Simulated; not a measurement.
# Hf8Si8Pd8, r2SCAN: a self-consistent calculation at fixed positions

Program: an electronic-structure code (development build), plane waves with its own PAW datasets. The cell is a slab in vacuum. It was generated, and needn't be a real material.

## Input

Lengths are in Å, energies in eV and positions fractional. Keys for the starting density, mixing and convergence are left out.

```yaml
crystal:
  lattice:
    - [7.493903, 0.0, 0.0]
    - [0.072097, 6.587468, 0.0]
    - [0.0, 0.0, 22.87225441]
  atoms:
    - { symbol: Hf, position: [0.183478, 0.030048, 0.37592849] }
    - { symbol: Hf, position: [0.174025, 0.026506, 0.54326196] }
    - { symbol: Hf, position: [0.682962, 0.469014, 0.45707023] }
    - { symbol: Hf, position: [0.671576, 0.457276, 0.6269387] }
    - { symbol: Hf, position: [0.313818, 0.527253, 0.37258343] }
    - { symbol: Hf, position: [0.310502, 0.525856, 0.54466194] }
    - { symbol: Hf, position: [0.811587, 0.962088, 0.45795872] }
    - { symbol: Hf, position: [0.803657, 0.960427, 0.6243965] }
    - { symbol: Si, position: [0.625944, 0.766944, 0.37453251] }
    - { symbol: Si, position: [0.627188, 0.762374, 0.54526387] }
    - { symbol: Si, position: [0.115366, 0.737131, 0.45895287] }
    - { symbol: Si, position: [0.115277, 0.718554, 0.62777036] }
    - { symbol: Si, position: [0.869038, 0.250737, 0.37525531] }
    - { symbol: Si, position: [0.854696, 0.243862, 0.54239108] }
    - { symbol: Si, position: [0.371028, 0.232629, 0.45803956] }
    - { symbol: Si, position: [0.354343, 0.219767, 0.62597177] }
    - { symbol: Pd, position: [0.554523, 0.151385, 0.37162931] }
    - { symbol: Pd, position: [0.546367, 0.145214, 0.54408402] }
    - { symbol: Pd, position: [0.05768, 0.354524, 0.45940192] }
    - { symbol: Pd, position: [0.042129, 0.345319, 0.6283707] }
    - { symbol: Pd, position: [0.938574, 0.641622, 0.37258423] }
    - { symbol: Pd, position: [0.93551, 0.635157, 0.54256557] }
    - { symbol: Pd, position: [0.440419, 0.847278, 0.45951478] }
    - { symbol: Pd, position: [0.428963, 0.841143, 0.62658491] }
kpoints:
  mp_grid: { grid: [3, 3, 1], shift: [0.5, 0.0, 0.0] }
magnetization:
  spin_polarized: false
scf:
  occupations: { method: fermi_dirac, width: 0.0188 }
  lower_state_search: "off"
hamiltonian:
  pseudopotentials: { kind: paw }
  xc: r2scan
efield:
  axis: 3
  dipole_correction: true
basis:
  ecutwfc: 500
```

## Result

- Free energy: -186870.1247 eV per cell, -7786.2552 eV per atom (its zero depends on the PAW datasets)
- Energy extrapolated to zero smearing: -186870.1110 eV per cell
- Valence electrons: 384
- k-points at the start of the run: 5
- Spin: not polarised

Electrons near each atom are the smooth valence density's integral over a sphere (radii in Å: Hf 1.40, Si 1.40, Pd 1.40). The spheres may overlap, only waves up to 11 Å⁻¹ are summed, and the values aren't ionic charges.

| Atom | Electrons |
|---|---|
| Hf 1 | 23.80 |
| Hf 2 | 23.97 |
| Hf 3 | 23.96 |
| Hf 4 | 23.79 |
| Hf 5 | 23.74 |
| Hf 6 | 23.96 |
| Hf 7 | 24.02 |
| Hf 8 | 23.86 |
| Si 9 | 3.46 |
| Si 10 | 3.88 |
| Si 11 | 3.81 |
| Si 12 | 3.46 |
| Si 13 | 3.46 |
| Si 14 | 3.84 |
| Si 15 | 3.82 |
| Si 16 | 3.51 |
| Pd 17 | 17.41 |
| Pd 18 | 17.72 |
| Pd 19 | 17.63 |
| Pd 20 | 17.42 |
| Pd 21 | 17.40 |
| Pd 22 | 17.68 |
| Pd 23 | 17.63 |
| Pd 24 | 17.44 |

Long-wave Fourier components of the smooth valence density, as its integral over the cell times exp(-iG·r), in electrons:

| h k l | d, Å | Re | Im |
|---|---|---|---|
| 0 0 1 | 22.872 | -317 | 1.15 |
| 0 0 2 | 11.436 | 156 | -2.04 |
| 0 0 3 | 7.624 | 5.59 | 2.44 |
| 1 0 0 | 7.494 | -1.10 | 0.34 |
| 1 0 1 | 7.121 | -22.8 | -1.21 |
| 1 0 -1 | 7.121 | 23.5 | 0.46 |
| 0 1 0 | 6.588 | -1.94 | -0.57 |
| 0 1 1 | 6.330 | 1.10 | 0.32 |
| 0 1 -1 | 6.330 | 0.83 | -0.22 |
| 1 0 2 | 6.268 | 26.6 | 1.86 |
| 1 0 -2 | 6.268 | -23.8 | -0.95 |
| 0 0 4 | 5.718 | -86.5 | -2.19 |
| 0 1 2 | 5.708 | 0.75 | 0.62 |
| 0 1 -2 | 5.708 | 1.25 | 1.56 |

This state isn't known to be the ground state.
